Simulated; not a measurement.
# La3Pt2O10, PBE: a self-consistent calculation at fixed positions

Program: an electronic-structure code (development build), plane waves with its own PAW datasets. The cell is a known structure type with other elements put in, then strained and with its atoms displaced. It was generated, and needn't be a real material.

## Input

Lengths are in Å, energies in eV and positions fractional. Keys for the starting density, mixing and convergence are left out.

```yaml
crystal:
  lattice:
    - [3.965828, 4.049219, -0.00937]
    - [3.994456, -4.077661, 0.009502]
    - [3.046196, 0.003984, -6.267684]
  atoms:
    - { symbol: La, position: [0.500652, 0.519057, 0.985308] }
    - { symbol: La, position: [0.245945, 0.761026, 0.49893] }
    - { symbol: La, position: [0.744033, 0.222729, 0.502626] }
    - { symbol: Pt, position: [0.135128, 0.122262, 0.82077] }
    - { symbol: Pt, position: [0.883512, 0.87361, 0.179463] }
    - { symbol: O, position: [0.860241, 0.856902, 0.892442] }
    - { symbol: O, position: [0.11423, 0.13767, 0.116263] }
    - { symbol: O, position: [0.379101, 0.898172, 0.791559] }
    - { symbol: O, position: [0.115766, 0.607462, 0.200248] }
    - { symbol: O, position: [0.623658, 0.108853, 0.207814] }
    - { symbol: O, position: [0.887909, 0.386544, 0.7833] }
    - { symbol: O, position: [0.408147, 0.428552, 0.709343] }
    - { symbol: O, position: [0.617074, 0.594652, 0.273342] }
    - { symbol: O, position: [0.175607, 0.191821, 0.518491] }
    - { symbol: O, position: [0.820095, 0.827353, 0.487792] }
kpoints:
  mp_grid: { grid: [4, 4, 3], shift: [0.0, 0.5, 0.0] }
magnetization:
  spin_polarized: false
scf:
  occupations: { method: fermi_dirac }
  lower_state_search: "off"
hamiltonian:
  pseudopotentials: { kind: paw }
  xc: pbe
basis:
  ecutwfc: 420
```

## Result

- Free energy: -49472.9138 eV per cell, -3298.1943 eV per atom (its zero depends on the PAW datasets)
- Energy extrapolated to zero smearing: -49472.7639 eV per cell
- Valence electrons: 129
- k-points at the start of the run: 24
- Spin: not polarised

Electrons near each atom are the smooth valence density's integral over a sphere (radii in Å: La 1.40, Pt 1.40, O 0.95). The spheres may overlap, only waves up to 11 Å⁻¹ are summed, and the values aren't ionic charges.

| Atom | Electrons |
|---|---|
| La 1 | 8.22 |
| La 2 | 8.14 |
| La 3 | 8.19 |
| Pt 4 | 17.64 |
| Pt 5 | 17.84 |
| O 6 | 5.62 |
| O 7 | 5.72 |
| O 8 | 5.70 |
| O 9 | 5.60 |
| O 10 | 5.59 |
| O 11 | 5.57 |
| O 12 | 5.67 |
| O 13 | 5.68 |
| O 14 | 5.63 |
| O 15 | 5.65 |

Long-wave Fourier components of the smooth valence density, as its integral over the cell times exp(-iG·r), in electrons:

| h k l | d, Å | Re | Im |
|---|---|---|---|
| 0 0 1 | 6.268 | 6.01 | 0.88 |
| 0 1 0 | 5.395 | 17.5 | 1.43 |
| 1 0 0 | 5.350 | 17.3 | 0.21 |
| 0 1 1 | 4.968 | 22.3 | 1.04 |
| 1 0 1 | 4.955 | 25.6 | -2.58 |
| 1 -1 0 | 4.063 | 30.0 | 0.57 |
| 1 1 1 | 3.937 | 26.2 | -1.89 |
| 1 1 0 | 3.580 | 9.03 | -0.16 |
| 0 1 -1 | 3.555 | -13.0 | 2.02 |
| 1 0 -1 | 3.534 | -13.1 | 1.94 |
| 1 -1 1 | 3.417 | 15.9 | -0.41 |
| 1 -1 -1 | 3.402 | 14.7 | -0.79 |
| 1 0 2 | 3.204 | -0.30 | -1.86 |
| 0 1 2 | 3.201 | 0.26 | 1.29 |

This state isn't known to be the ground state.
